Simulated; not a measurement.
# Mn6Ge6Zr, r2SCAN: a self-consistent calculation at fixed positions

Program: an electronic-structure code (development build), plane waves with its own PAW datasets. The cell is strained, with displaced atoms. It was generated, and needn't be a real material.

## Input

Lengths are in Å, energies in eV and positions fractional. Keys for the starting density, mixing and convergence are left out.

```yaml
crystal:
  lattice:
    - [2.456314, 4.383292, 0.078882]
    - [-2.575263, 4.451968, 0.014521]
    - [0.101435, 0.08499, 7.981541]
  atoms:
    - { symbol: Mn, position: [0.537094, 0.454491, 0.219261] }
    - { symbol: Mn, position: [0.509722, 0.010228, 0.246841] }
    - { symbol: Mn, position: [0.9925, 0.479956, 0.252201] }
    - { symbol: Mn, position: [0.00218, 0.536715, 0.742627] }
    - { symbol: Mn, position: [0.512879, 0.994594, 0.751614] }
    - { symbol: Mn, position: [0.486491, 0.50193, 0.751839] }
    - { symbol: Ge, position: [0.328462, 0.334014, 0.489065] }
    - { symbol: Ge, position: [0.687125, 0.653315, 0.520026] }
    - { symbol: Zr, position: [0.996004, 0.991484, 0.493076] }
    - { symbol: Ge, position: [0.002577, 0.982152, 0.145737] }
    - { symbol: Ge, position: [0.999451, 0.999183, 0.830826] }
    - { symbol: Ge, position: [0.354166, 0.302092, 0.991184] }
    - { symbol: Ge, position: [0.671601, 0.644574, 0.016092] }
kpoints:
  mp_grid: { grid: [4, 4, 3], shift: [0.5, 0.5, 0.5] }
magnetization:
  spin_polarized: false
scf:
  occupations: { method: fermi_dirac, width: 0.0158 }
  lower_state_search: "off"
hamiltonian:
  pseudopotentials: { kind: paw }
  xc: r2scan
basis:
  ecutwfc: 500
```

## Result

- Free energy: -53434.0796 eV per cell, -4110.3138 eV per atom (its zero depends on the PAW datasets)
- Energy extrapolated to zero smearing: -53434.0709 eV per cell
- Valence electrons: 186
- k-points at the start of the run: 24
- Spin: not polarised

Electrons near each atom are the smooth valence density's integral over a sphere (radii in Å: Mn 1.40, Ge 1.40, Zr 1.40). The spheres may overlap, only waves up to 11 Å⁻¹ are summed, and the values aren't ionic charges.

| Atom | Electrons |
|---|---|
| Mn 1 | 15.23 |
| Mn 2 | 15.05 |
| Mn 3 | 15.05 |
| Mn 4 | 15.16 |
| Mn 5 | 15.09 |
| Mn 6 | 15.09 |
| Ge 7 | 13.43 |
| Ge 8 | 13.48 |
| Zr 9 | 9.99 |
| Ge 10 | 13.25 |
| Ge 11 | 13.28 |
| Ge 12 | 13.43 |
| Ge 13 | 13.48 |

Long-wave Fourier components of the smooth valence density, as the integral over the cell of the density times exp(-iG·r), in electrons:

| h k l | d, Å | Re | Im |
|---|---|---|---|
| 0 0 1 | 7.978 | 6.24 | 0.99 |
| 0 1 0 | 4.423 | -16.0 | -3.00 |
| 1 1 0 | 4.416 | -16.4 | 5.65 |
| 1 0 0 | 4.319 | -15.6 | 5.58 |
| 0 0 2 | 3.989 | -28.8 | -8.20 |
| 1 1 1 | 3.900 | 5.14 | -0.23 |
| 0 1 -1 | 3.888 | 13.0 | -1.93 |
| 1 0 1 | 3.852 | 2.14 | 0.85 |
| 0 1 1 | 3.849 | -3.60 | -1.37 |
| 1 1 -1 | 3.828 | 11.6 | -1.55 |
| 1 0 -1 | 3.747 | -4.88 | 0.67 |
| 1 1 2 | 2.993 | -4.43 | -6.68 |
| 0 1 -2 | 2.980 | -7.29 | -5.40 |
| 1 0 2 | 2.980 | 6.31 | 1.01 |

This state isn't known to be the ground state. Spin polarisation was switched off, and a magnetic state may lie much lower.
